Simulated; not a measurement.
# ONH3, PBE: a self-consistent calculation at fixed positions

Program: an electronic-structure code (development build), plane waves with its own PAW datasets. The system is an isolated atom, molecule or cluster in a periodic box.

## Input

Lengths are in Å, energies in eV and positions fractional. Keys for the starting density, mixing and convergence are left out.

```yaml
crystal:
  lattice:
    - [10.490841, 0.0, 0.0]
    - [0.0, 11.289398, 0.0]
    - [0.0, 0.0, 10.49694]
  atoms:
    - { symbol: O, position: [0.478674384, 0.556688985, 0.476834786] }
    - { symbol: "N", position: [0.536609335, 0.454171886, 0.519071607] }
    - { symbol: H, position: [0.43953438, 0.591556131, 0.554477827] }
    - { symbol: H, position: [0.56046562, 0.411754995, 0.439279004] }
    - { symbol: H, position: [0.464242516, 0.408443869, 0.560720996] }
kpoints:
  mp_grid: { grid: [1, 1, 1], shift: [0.0, 0.0, 0.0] }
magnetization:
  spin_polarized: false
scf:
  occupations: { method: cold, width: 0.0123 }
  lower_state_search: "off"
hamiltonian:
  pseudopotentials: { kind: paw }
  xc: pbe
basis:
  ecutwfc: 420
```

## Result

- Free energy: -997.2368 eV per cell, -199.4474 eV per atom (its zero depends on the PAW datasets)
- Energy extrapolated to zero smearing: -997.2368 eV per cell
- Valence electrons: 14
- k-points at the start of the run: 1
- Spin: not polarised

Electrons near each atom are the smooth valence density's integral over a sphere (radii in Å: O 0.95, N 1.02, H 0.66). The spheres may overlap, only waves up to 11 Å⁻¹ are summed, and the values aren't ionic charges.

| Atom | Electrons |
|---|---|
| O 1 | 5.97 |
| N 2 | 5.58 |
| H 3 | 0.99 |
| H 4 | 1.01 |
| H 5 | 0.98 |

Long-wave Fourier components of the smooth valence density, as its integral over the cell times exp(-iG·r), in electrons:

| h k l | d, Å | Re | Im |
|---|---|---|---|
| 0 1 0 | 11.289 | -12.6 | 0.24 |
| 0 0 1 | 10.497 | -13.3 | -0.02 |
| 1 0 0 | 10.491 | -13.2 | 0.25 |
| 0 1 1 | 7.687 | 12.4 | -0.24 |
| 0 1 -1 | 7.687 | 11.6 | -0.30 |
| 1 1 0 | 7.685 | 12.7 | -0.54 |
| 1 -1 0 | 7.685 | 11.1 | 0.02 |
| 1 0 1 | 7.420 | 12.4 | -0.19 |
| 1 0 -1 | 7.420 | 12.6 | -0.28 |
| 1 1 1 | 6.201 | -12.3 | 0.46 |
| 1 1 -1 | 6.201 | -11.7 | 0.62 |
| 1 -1 1 | 6.201 | -10.0 | -0.08 |
| 1 -1 -1 | 6.201 | -11.0 | -0.04 |
| 0 2 0 | 5.645 | 9.08 | -0.47 |

This state isn't known to be the ground state.
